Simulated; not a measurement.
# Br2O2Sc2, RPBE: a self-consistent calculation at fixed positions

Program: an electronic-structure code (development build), plane waves with its own PAW datasets. The cell is strained, with displaced atoms. It was generated, and needn't be a real material.

## Input

Lengths are in Å, energies in eV and positions fractional. Keys for the starting density, mixing and convergence are left out.

```yaml
crystal:
  lattice:
    - [3.571221, -0.013692, -0.000816]
    - [-0.015249, 3.948509, -0.02401]
    - [-0.002, -0.052825, 8.771938]
  atoms:
    - { symbol: Br, position: [0.255071, 0.238806, 0.174456] }
    - { symbol: Br, position: [0.770269, 0.747749, 0.819987] }
    - { symbol: O, position: [0.760903, 0.73504, 0.450706] }
    - { symbol: O, position: [0.215328, 0.219822, 0.519227] }
    - { symbol: Sc, position: [0.751013, 0.282544, 0.417802] }
    - { symbol: Sc, position: [0.209802, 0.795356, 0.618647] }
kpoints:
  mp_grid: { grid: [5, 5, 2], shift: [0.5, 0.5, 0.5] }
magnetization:
  spin_polarized: false
scf:
  occupations: { method: fermi_dirac }
  lower_state_search: "off"
hamiltonian:
  pseudopotentials: { kind: paw }
  xc: rpbe
basis:
  ecutwfc: 420
```

## Result

- Free energy: -11007.3414 eV per cell, -1834.5569 eV per atom (its zero depends on the PAW datasets)
- Energy extrapolated to zero smearing: -11007.3413 eV per cell
- Valence electrons: 48
- k-points at the start of the run: 25
- Spin: not polarised

Electrons near each atom are the smooth valence density's integral over a sphere (radii in Å: Br 1.40, O 0.95, Sc 1.40). The spheres may overlap, only waves up to 11 Å⁻¹ are summed, and the values aren't ionic charges.

| Atom | Electrons |
|---|---|
| Br 1 | 6.12 |
| Br 2 | 6.21 |
| O 3 | 5.79 |
| O 4 | 5.84 |
| Sc 5 | 10.51 |
| Sc 6 | 10.01 |

Long-wave Fourier components of the smooth valence density, as the integral over the cell of the density times exp(-iG·r), in electrons:

| h k l | d, Å | Re | Im |
|---|---|---|---|
| 0 0 1 | 8.771 | -21.8 | 0.67 |
| 0 0 2 | 4.386 | 8.56 | 0.39 |
| 0 1 0 | 3.948 | 1.32 | -0.07 |
| 0 1 -1 | 3.617 | 12.4 | -1.04 |
| 0 1 1 | 3.584 | -13.5 | 3.07 |
| 1 0 0 | 3.571 | 3.66 | 0.31 |
| 1 0 -1 | 3.308 | -6.20 | -2.87 |
| 1 0 1 | 3.307 | 1.14 | 0.51 |
| 0 1 -2 | 2.952 | -3.39 | -0.09 |
| 0 0 3 | 2.924 | -8.60 | -3.66 |
| 0 1 2 | 2.917 | 3.19 | -6.93 |
| 1 0 -2 | 2.770 | 19.2 | 3.05 |
| 1 0 2 | 2.768 | -16.9 | 0.61 |
| 1 -1 0 | 2.659 | 2.27 | -5.16 |

This state isn't known to be the ground state.
